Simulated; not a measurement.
# Be2Br4Rb2, BLYP: a self-consistent calculation at fixed positions

Program: an electronic-structure code (development build), plane waves with its own PAW datasets. The cell is a known structure type with other elements put in, at an estimated volume. It was generated, and needn't be a real material.

## Input

Lengths are in Å, energies in eV and positions fractional. Keys for the starting density, mixing and convergence are left out.

```yaml
crystal:
  lattice:
    - [0.0, 4.329229, 0.0]
    - [7.499763, -2.164614, 0.0]
    - [0.0, 0.0, -7.593014]
  atoms:
    - { symbol: Be, position: [0.1029, 0.2058, 0.25] }
    - { symbol: Be, position: [0.8971, 0.7942, 0.75] }
    - { symbol: Br, position: [0.0, 0.0, 0.0] }
    - { symbol: Br, position: [0.0, 0.0, 0.5] }
    - { symbol: Br, position: [0.3038, 0.6076, 0.75] }
    - { symbol: Br, position: [0.6962, 0.3924, 0.25] }
    - { symbol: Rb, position: [0.6271, 0.2542, 0.75] }
    - { symbol: Rb, position: [0.3729, 0.7458, 0.25] }
kpoints:
  mp_grid: { grid: [4, 3, 3], shift: [0.0, 0.0, 0.5] }
magnetization:
  spin_polarized: false
scf:
  occupations: { method: fermi_dirac }
  lower_state_search: "off"
hamiltonian:
  pseudopotentials: { kind: paw }
  xc: blyp
basis:
  ecutwfc: 420
```

## Result

- Free energy: -17930.1519 eV per cell, -2241.2690 eV per atom (its zero depends on the PAW datasets)
- Energy extrapolated to zero smearing: -17930.1265 eV per cell
- Valence electrons: 50
- k-points at the start of the run: 14
- Spin: not polarised

Electrons near each atom are the smooth valence density's integral over a sphere (radii in Å: Be 1.31, Br 1.40, Rb 1.40). The spheres may overlap, only waves up to 11 Å⁻¹ are summed, and the values aren't ionic charges.

| Atom | Electrons |
|---|---|
| Be 1 | 1.45 |
| Be 2 | 1.45 |
| Br 3 | 6.13 |
| Br 4 | 6.13 |
| Br 5 | 6.07 |
| Br 6 | 6.07 |
| Rb 7 | 7.45 |
| Rb 8 | 7.45 |

Long-wave Fourier components of the smooth valence density, as its integral over the cell times exp(-iG·r), in electrons:

| h k l | d, Å | Re | Im |
|---|---|---|---|
| 0 1 0 | 7.500 | 3.10 | 0.00 |
| 0 1 1 | 5.336 | 4.21 | 0.00 |
| 0 1 -1 | 5.336 | -4.21 | 0.00 |
| 1 0 0 | 4.159 | -0.55 | 0.00 |
| 1 -1 0 | 4.159 | -0.55 | 0.00 |
| 0 0 2 | 3.796 | -12.2 | 0.00 |
| 0 2 0 | 3.750 | -1.98 | 0.00 |
| 1 0 1 | 3.648 | -0.97 | 0.00 |
| 1 0 -1 | 3.648 | 0.97 | 0.00 |
| 1 -1 1 | 3.648 | 0.97 | 0.00 |
| 1 -1 -1 | 3.648 | -0.97 | 0.00 |
| 0 1 2 | 3.387 | 12.4 | 0.00 |
| 0 1 -2 | 3.387 | 12.4 | 0.00 |
| 0 2 1 | 3.362 | 5.68 | 0.00 |

This state isn't known to be the ground state.
